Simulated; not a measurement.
# Nd3GaN, r2SCAN: a self-consistent calculation at fixed positions

Program: an electronic-structure code (development build), plane waves with its own PAW datasets. The cell matches entry 1523788 of the Crystallography Open Database, at 1.007 times its volume per atom.

## Input

Lengths are in Å, energies in eV and positions fractional. Keys for the starting density, mixing and convergence are left out.

```yaml
crystal:
  lattice:
    - [5.074853, 0.0, 0.0]
    - [0.0, 5.074853, 0.0]
    - [0.0, 0.0, 5.074853]
  atoms:
    - { symbol: Nd, position: [0.0, 0.5, 0.5] }
    - { symbol: Nd, position: [0.5, 0.0, 0.5] }
    - { symbol: Nd, position: [0.5, 0.5, 0.0] }
    - { symbol: Ga, position: [0.5, 0.5, 0.5] }
    - { symbol: "N", position: [0.0, 0.0, 0.0] }
kpoints:
  mp_grid: { grid: [4, 4, 4], shift: [0.5, 0.5, 0.5] }
magnetization:
  spin_polarized: false
scf:
  occupations: { method: fermi_dirac }
  lower_state_search: standard
hamiltonian:
  pseudopotentials: { kind: paw }
  xc: r2scan
basis:
  ecutwfc: 500
```

## Result

- Free energy: -26196.8640 eV per cell, -5239.3728 eV per atom (its zero depends on the PAW datasets)
- Energy extrapolated to zero smearing: -26196.4255 eV per cell
- Valence electrons: 60
- k-points at the start of the run: 32 (the crystal's symmetry wasn't imposed)
- Spin: not polarised

Electrons near each atom are the smooth valence density's integral over a sphere (radii in Å: Nd 1.40, Ga 1.40, N 1.02). The spheres may overlap, only waves up to 11 Å⁻¹ are summed, and the values aren't ionic charges.

| Atom | Electrons |
|---|---|
| Nd 1 | 11.73 |
| Nd 2 | 11.73 |
| Nd 3 | 11.73 |
| Ga 4 | 13.20 |
| N 5 | 4.26 |

Long-wave Fourier components of the smooth valence density, as its integral over the cell times exp(-iG·r), in electrons:

| h k l | d, Å | Re | Im |
|---|---|---|---|
| 0 0 1 | 5.075 | -17.3 | 0.00 |
| 0 1 0 | 5.075 | -17.3 | 0.00 |
| 1 0 0 | 5.075 | -17.3 | 0.00 |
| 0 1 1 | 3.588 | 6.27 | 0.00 |
| 0 1 -1 | 3.588 | 6.26 | 0.00 |
| 1 0 1 | 3.588 | 6.27 | 0.00 |
| 1 0 -1 | 3.588 | 6.26 | 0.00 |
| 1 1 0 | 3.588 | 6.27 | 0.00 |
| 1 -1 0 | 3.588 | 6.26 | 0.00 |
| 1 1 1 | 2.930 | 13.4 | 0.00 |
| 1 1 -1 | 2.930 | 13.4 | 0.00 |
| 1 -1 1 | 2.930 | 13.4 | 0.00 |
| 1 -1 -1 | 2.930 | 13.4 | 0.00 |
| 0 0 2 | 2.537 | 26.3 | 0.00 |

This state isn't known to be the ground state.
